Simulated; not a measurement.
# YbCd2In, PBE +U with spin-orbit coupling: a self-consistent calculation at fixed positions

Program: an electronic-structure code (development build), plane waves with its own PAW datasets. The cell is a known structure type with other elements put in, then strained and with its atoms displaced. It was generated, and needn't be a real material.

## Input

Lengths are in Å, energies in eV and positions fractional. Keys for the starting density, mixing and convergence are left out.

```yaml
crystal:
  lattice:
    - [0.017377, 3.57285, 3.571266]
    - [3.388327, 0.011667, 3.576976]
    - [3.401184, 3.591417, -0.001191]
  atoms:
    - { symbol: Yb, position: [0.018131, 0.987236, 0.011809] }
    - { symbol: Cd, position: [0.28042, 0.281804, 0.240804] }
    - { symbol: Cd, position: [0.745261, 0.757839, 0.798573] }
    - { symbol: In, position: [0.484236, 0.510593, 0.547538] }
kpoints:
  mp_grid: { grid: [5, 5, 5], shift: [0.5, 0.0, 0.0] }
magnetization:
  noncollinear: true
  spin_orbit: true
scf:
  occupations: { method: gaussian, width: 0.097 }
hamiltonian:
  pseudopotentials: { kind: paw_fr }
  xc: pbe
  hubbard:
    projectors: all-electron-ortho-atomic
    sites: [{ species: Cd, l: d, u_eff: 9.27 }]
    double_counting: amf
basis:
  ecutwfc: 420
```

## Result

- Free energy: -35925.5901 eV per cell, -8981.3975 eV per atom (its zero depends on the PAW datasets)
- Energy extrapolated to zero smearing: -35925.5847 eV per cell
- Valence electrons: 77
- k-points at the start of the run: 63
- Spin: spinor wavefunctions, with every site's spin moment under 0.01 μB

Electrons near each atom are the smooth valence density's integral over a sphere (radii in Å: Yb 1.40, Cd 1.40, In 1.40). The spheres may overlap, only waves up to 11 Å⁻¹ are summed, and the values aren't ionic charges.

| Atom | Electrons |
|---|---|
| Yb 1 | 22.15 |
| Cd 2 | 18.90 |
| Cd 3 | 18.89 |
| In 4 | 11.52 |

Eigenvalues of the Hubbard occupation matrices (spin and orbital together):

- Cd 2 4d: 0.99 0.99 0.99 0.99 0.99 0.99 1.00 1.00 1.00 1.00
- Cd 3 4d: 0.99 0.99 0.99 0.99 0.99 0.99 1.00 1.00 1.00 1.00

Long-wave Fourier components of the smooth valence density, as its integral over the cell times exp(-iG·r), in electrons:

| h k l | d, Å | Re | Im |
|---|---|---|---|
| 0 0 1 | 4.064 | 15.7 | 0.67 |
| 1 1 1 | 4.063 | 9.96 | 0.41 |
| 0 1 0 | 4.044 | 7.20 | 2.47 |
| 1 0 0 | 4.035 | 6.04 | -2.81 |
| 1 0 1 | 3.576 | -2.97 | 0.96 |
| 1 1 0 | 3.575 | -2.06 | 5.67 |
| 0 1 1 | 3.386 | -2.67 | 4.26 |
| 0 1 -1 | 2.531 | 43.4 | 3.70 |
| 2 1 1 | 2.526 | 41.9 | -13.6 |
| 1 1 2 | 2.470 | 39.8 | -15.8 |
| 1 2 1 | 2.460 | 40.7 | -12.4 |
| 1 0 -1 | 2.457 | 41.9 | 2.76 |
| 1 -1 0 | 2.448 | 42.9 | -0.73 |
| 1 0 2 | 2.151 | 3.09 | 0.77 |

This state isn't known to be the ground state.
